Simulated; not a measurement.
# RbPb, r2SCAN: a self-consistent calculation at fixed positions

Program: an electronic-structure code (development build), plane waves with its own PAW datasets. The cell is a known structure type with other elements put in, at an estimated volume. It was generated, and needn't be a real material.

## Input

Lengths are in Å, energies in eV and positions fractional. Keys for the starting density, mixing and convergence are left out.

```yaml
crystal:
  lattice:
    - [0.0, 3.174126, 3.174126]
    - [3.174126, 0.0, 3.174126]
    - [3.174126, 3.174126, 0.0]
  atoms:
    - { symbol: Rb, position: [0.0, 0.0, 0.0] }
    - { symbol: Pb, position: [0.5, 0.5, 0.5] }
kpoints:
  mp_grid: { grid: [5, 5, 5], shift: [0.0, 0.0, 0.0] }
magnetization:
  spin_polarized: false
scf:
  occupations: { method: gaussian, width: 0.1885 }
  lower_state_search: "off"
hamiltonian:
  pseudopotentials: { kind: paw }
  xc: r2scan
basis:
  ecutwfc: 500
```

## Result

- Free energy: -15196.7392 eV per cell, -7598.3696 eV per atom (its zero depends on the PAW datasets)
- Energy extrapolated to zero smearing: -15196.7147 eV per cell
- Valence electrons: 23
- k-points at the start of the run: 10
- Spin: not polarised

Electrons near each atom are the smooth valence density's integral over a sphere (radii in Å: Rb 1.40, Pb 1.40). The spheres may overlap, only waves up to 11 Å⁻¹ are summed, and the values aren't ionic charges.

| Atom | Electrons |
|---|---|
| Rb 1 | 7.62 |
| Pb 2 | 12.08 |

Long-wave Fourier components of the smooth valence density, as the integral over the cell of the density times exp(-iG·r), in electrons:

| h k l | d, Å | Re | Im |
|---|---|---|---|
| 0 0 1 | 3.665 | -3.79 | 0.00 |
| 0 1 0 | 3.665 | -3.79 | 0.00 |
| 1 0 0 | 3.665 | -3.79 | 0.00 |
| 1 1 1 | 3.665 | -3.79 | 0.00 |
| 0 1 1 | 3.174 | 12.3 | 0.00 |
| 1 0 1 | 3.174 | 12.3 | 0.00 |
| 1 1 0 | 3.174 | 12.3 | 0.00 |
| 0 1 -1 | 2.244 | 7.71 | 0.00 |
| 1 0 -1 | 2.244 | 7.71 | 0.00 |
| 1 1 2 | 2.244 | 7.71 | 0.00 |
| 1 2 1 | 2.244 | 7.71 | 0.00 |
| 1 -1 0 | 2.244 | 7.71 | 0.00 |
| 2 1 1 | 2.244 | 7.71 | 0.00 |
| 0 1 2 | 1.914 | -2.30 | 0.00 |

This state isn't known to be the ground state.
